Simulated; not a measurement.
# CsF6Nb, PBEsol with spin-orbit coupling: a self-consistent calculation at fixed positions

Program: an electronic-structure code (development build), plane waves with its own PAW datasets. The cell is strained, with displaced atoms. It was generated, and needn't be a real material.

## Input

Lengths are in Å, energies in eV and positions fractional. Keys for the starting density, mixing and convergence are left out.

```yaml
crystal:
  lattice:
    - [4.041646, 2.259147, 2.900418]
    - [-3.857367, 2.209425, 2.675524]
    - [0.049079, -4.450479, 2.77287]
  atoms:
    - { symbol: Cs, position: [0.993474, 0.001874, 0.991548] }
    - { symbol: F, position: [0.2098, 0.582881, 0.316562] }
    - { symbol: F, position: [0.30564, 0.205578, 0.5835] }
    - { symbol: F, position: [0.583076, 0.31193, 0.209393] }
    - { symbol: F, position: [0.789929, 0.423776, 0.692614] }
    - { symbol: F, position: [0.690225, 0.797951, 0.426415] }
    - { symbol: F, position: [0.421973, 0.696425, 0.790267] }
    - { symbol: Nb, position: [0.493585, 0.502943, 0.506367], spin: 1, spin_axis: [0.00936, -0.8487, 0.52878] }
kpoints:
  mp_grid: { grid: [4, 4, 4], shift: [0.5, 0.5, 0.0] }
magnetization:
  noncollinear: true
  spin_orbit: true
scf:
  occupations: { method: fermi_dirac }
hamiltonian:
  pseudopotentials: { kind: paw_fr }
  xc: pbesol
total_charge: -1
basis:
  ecutwfc: 420
```

## Result

- Free energy: -14890.8488 eV per cell, -1861.3561 eV per atom (its zero depends on the PAW datasets)
- Energy extrapolated to zero smearing: -14890.7697 eV per cell
- Valence electrons: 65
- k-points at the start of the run: 64
- Spin: spinor wavefunctions
- Total spin moment of the cell: about (0.5, 0.1, 0.8) μB

Electrons near each atom are the smooth valence density's integral over a sphere (radii in Å: Cs 1.40, F 0.96, Nb 1.40). The spheres may overlap, only waves up to 11 Å⁻¹ are summed, and the values aren't ionic charges. The spin moments are the program's own, under a smooth weight round each atom that overlaps its neighbours', so an atom can show some of a neighbour's spin and they needn't add up to the total.

| Atom | Electrons | Spin moment (x, y, z), μB |
|---|---|---|
| Cs 1 | 6.71 | 0.00, 0.00, 0.00 |
| F 2 | 6.77 | 0.05, 0.01, 0.09 |
| F 3 | 6.79 | 0.05, 0.00, 0.08 |
| F 4 | 6.78 | 0.03, 0.00, 0.06 |
| F 5 | 6.76 | 0.05, 0.01, 0.08 |
| F 6 | 6.78 | 0.04, 0.00, 0.08 |
| F 7 | 6.82 | 0.04, 0.00, 0.07 |
| Nb 8 | 13.10 | 0.31, 0.03, 0.53 |

Long-wave Fourier components of the smooth valence density, as its integral over the cell times exp(-iG·r), in electrons:

| h k l | d, Å | Re | Im |
|---|---|---|---|
| 1 0 0 | 5.421 | -16.9 | 0.02 |
| 0 0 1 | 5.206 | -17.2 | 1.20 |
| 0 1 0 | 5.135 | -16.4 | 0.41 |
| 1 -1 0 | 3.945 | 12.6 | 0.74 |
| 1 0 -1 | 3.901 | 12.7 | 0.95 |
| 0 1 -1 | 3.859 | 12.7 | -0.58 |
| 1 0 1 | 3.624 | 12.2 | 0.53 |
| 1 1 0 | 3.544 | 11.9 | -0.17 |
| 0 1 1 | 3.481 | 11.5 | -0.57 |
| 1 -1 1 | 3.183 | -9.02 | 0.03 |
| 1 1 -1 | 3.106 | -9.43 | -0.05 |
| 1 -1 -1 | 3.106 | -9.14 | -1.46 |
| 1 1 1 | 2.780 | 22.3 | -0.71 |
| 2 0 0 | 2.711 | -2.98 | 0.29 |

This state isn't known to be the ground state.
